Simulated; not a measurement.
# Cl6Ru2Co, PBE +U: a self-consistent calculation at fixed positions

Program: an electronic-structure code (development build), plane waves with its own PAW datasets. The cell is a crystal's, with a point defect. It was generated, and needn't be a real material.

## Input

Lengths are in Å, energies in eV and positions fractional. Keys for the starting density, mixing and convergence are left out.

```yaml
crystal:
  lattice:
    - [6.329877, -0.00306, -0.001391]
    - [-3.167589, 5.486411, -0.003777]
    - [-0.001284, -0.004766, 5.834841]
  atoms:
    - { symbol: Cl, position: [0.322689, 0.016353, 0.260392] }
    - { symbol: Cl, position: [0.329096, 0.289234, 0.730176] }
    - { symbol: Cl, position: [0.99502, 0.360475, 0.239938] }
    - { symbol: Cl, position: [0.622236, 0.966906, 0.741362] }
    - { symbol: Cl, position: [0.648137, 0.702509, 0.225358] }
    - { symbol: Cl, position: [0.030828, 0.692455, 0.765541] }
    - { symbol: Ru, position: [0.024343, 0.015021, 0.995665], spin: 2.0 }
    - { symbol: Ru, position: [0.994418, 0.00535, 0.510271], spin: 2.0 }
    - { symbol: Co, position: [0.767587, 0.321968, 0.577337], spin: 3.0 }
kpoints:
  mp_grid: { grid: [4, 4, 3], shift: [0.0, 0.5, 0.5] }
magnetization:
  spin_polarized: true
scf:
  occupations: { method: fermi_dirac }
hamiltonian:
  pseudopotentials: { kind: paw }
  xc: pbe
  hubbard:
    projectors: all-electron-ortho-atomic
    sites: [{ species: Co, l: d, u: 7.58, j: 0.43 }]
total_charge: -2
basis:
  ecutwfc: 420
```

## Result

- Free energy: -23346.9337 eV per cell, -2594.1037 eV per atom (its zero depends on the PAW datasets)
- Energy extrapolated to zero smearing: -23346.8568 eV per cell
- Valence electrons: 93
- k-points at the start of the run: 24
- Spin: collinear
- Total spin moment of the cell: about 4.3 μB

Electrons near each atom are the smooth valence density's integral over a sphere (radii in Å: Cl 1.28, Ru 1.40, Co 1.39). The spheres may overlap, only waves up to 11 Å⁻¹ are summed, and the values aren't ionic charges. The spin moments are the program's own, from other spheres that don't overlap.

| Atom | Electrons | Spin moment, μB |
|---|---|---|
| Cl 1 | 6.30 | 0.06 |
| Cl 2 | 6.36 | 0.02 |
| Cl 3 | 6.28 | 0.06 |
| Cl 4 | 6.35 | 0.04 |
| Cl 5 | 6.24 | 0.02 |
| Cl 6 | 6.34 | 0.06 |
| Ru 7 | 15.04 | 0.80 |
| Ru 8 | 15.04 | 0.88 |
| Co 9 | 16.48 | 1.79 |

Eigenvalues of the Hubbard occupation matrices (spin up; spin down):

- Co 9 3d: 0.98 0.98 0.99 0.99 0.99; 0.03 0.04 0.97 0.98 0.98

Long-wave Fourier components of the smooth valence density, as its integral over the cell times exp(-iG·r), in electrons:

| h k l | d, Å | Re | Im |
|---|---|---|---|
| 0 0 1 | 5.835 | -13.2 | 8.43 |
| 1 -1 0 | 5.485 | 11.5 | -5.64 |
| 0 1 0 | 5.485 | 22.8 | -14.0 |
| 1 0 0 | 5.480 | 27.2 | 11.1 |
| 0 1 -1 | 4.000 | -1.12 | 12.2 |
| 1 -1 1 | 3.997 | 15.8 | -2.45 |
| 1 0 -1 | 3.997 | 4.56 | -14.5 |
| 1 -1 -1 | 3.995 | 7.66 | 8.31 |
| 0 1 1 | 3.993 | 9.97 | 11.7 |
| 1 0 1 | 3.992 | -5.76 | -12.5 |
| 1 -2 0 | 3.168 | 24.3 | -8.62 |
| 2 -1 0 | 3.165 | 8.85 | -15.4 |
| 1 1 0 | 3.165 | 17.8 | -10.4 |
| 0 0 2 | 2.917 | 5.95 | -12.6 |

This state isn't known to be the ground state.
